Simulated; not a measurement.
# Br6Ti2Cs2, a composed functional: a self-consistent calculation at fixed positions

Program: an electronic-structure code (development build), plane waves with its own PAW datasets. The cell matches entry 8103963 of the Crystallography Open Database, at 1.038 times its volume per atom.

## Input

Lengths are in Å, energies in eV and positions fractional. Keys for the starting density, mixing and convergence are left out.

```yaml
crystal:
  lattice:
    - [7.75070952, 0.0, 0.0]
    - [-3.87535476, 6.71231084, 0.0]
    - [0.0, 0.0, 6.43564007]
  atoms:
    - { symbol: Br, position: [0.163, 0.326, 0.25] }
    - { symbol: Br, position: [0.837, 0.163, 0.75] }
    - { symbol: Br, position: [0.674, 0.837, 0.25] }
    - { symbol: Br, position: [0.837, 0.674, 0.75] }
    - { symbol: Br, position: [0.163, 0.837, 0.25] }
    - { symbol: Br, position: [0.326, 0.163, 0.75] }
    - { symbol: Ti, position: [0.0, 0.0, 0.0] }
    - { symbol: Ti, position: [0.0, 0.0, 0.5] }
    - { symbol: Cs, position: [0.3333, 0.6667, 0.75] }
    - { symbol: Cs, position: [0.6666, 0.3333, 0.25] }
kpoints:
  mp_grid: { grid: [3, 3, 3], shift: [0.0, 0.0, 0.0] }
magnetization:
  spin_polarized: false
scf:
  occupations: { method: methfessel_paxton, width: 0.0269 }
  lower_state_search: "off"
hamiltonian:
  pseudopotentials: { kind: paw }
  xc: { exchange: rpbe, correlation: pbe }
basis:
  ecutwfc: 420
```

## Result

- Free energy: -33118.8121 eV per cell, -3311.8812 eV per atom (its zero depends on the PAW datasets)
- Energy extrapolated to zero smearing: -33118.8124 eV per cell
- Valence electrons: 84
- k-points at the start of the run: 8
- Spin: not polarised

Electrons near each atom are the smooth valence density's integral over a sphere (radii in Å: Br 1.40, Ti 1.40, Cs 1.40). The spheres may overlap, only waves up to 11 Å⁻¹ are summed, and the values aren't ionic charges.

| Atom | Electrons |
|---|---|
| Br 1 | 6.13 |
| Br 2 | 6.13 |
| Br 3 | 6.13 |
| Br 4 | 6.13 |
| Br 5 | 6.13 |
| Br 6 | 6.13 |
| Ti 7 | 10.67 |
| Ti 8 | 10.67 |
| Cs 9 | 6.69 |
| Cs 10 | 6.69 |

Long-wave Fourier components of the smooth valence density, as its integral over the cell times exp(-iG·r), in electrons:

| h k l | d, Å | Re | Im |
|---|---|---|---|
| 1 0 0 | 6.712 | 21.1 | 0.00 |
| 1 -1 0 | 6.712 | 21.1 | 0.00 |
| 0 1 0 | 6.712 | 21.1 | 0.00 |
| 1 0 1 | 4.645 | 1.35 | 0.00 |
| 1 0 -1 | 4.645 | -1.35 | 0.00 |
| 1 -1 1 | 4.645 | -1.35 | 0.00 |
| 1 -1 -1 | 4.645 | 1.35 | 0.00 |
| 0 1 1 | 4.645 | -1.35 | 0.00 |
| 0 1 -1 | 4.645 | 1.35 | 0.00 |
| 2 -1 0 | 3.875 | 17.8 | 0.01 |
| 1 1 0 | 3.875 | 17.8 | 0.00 |
| 1 -2 0 | 3.875 | 17.8 | 0.00 |
| 2 0 0 | 3.356 | 1.82 | 0.00 |
| 2 -2 0 | 3.356 | 1.82 | 0.00 |

This state isn't known to be the ground state.
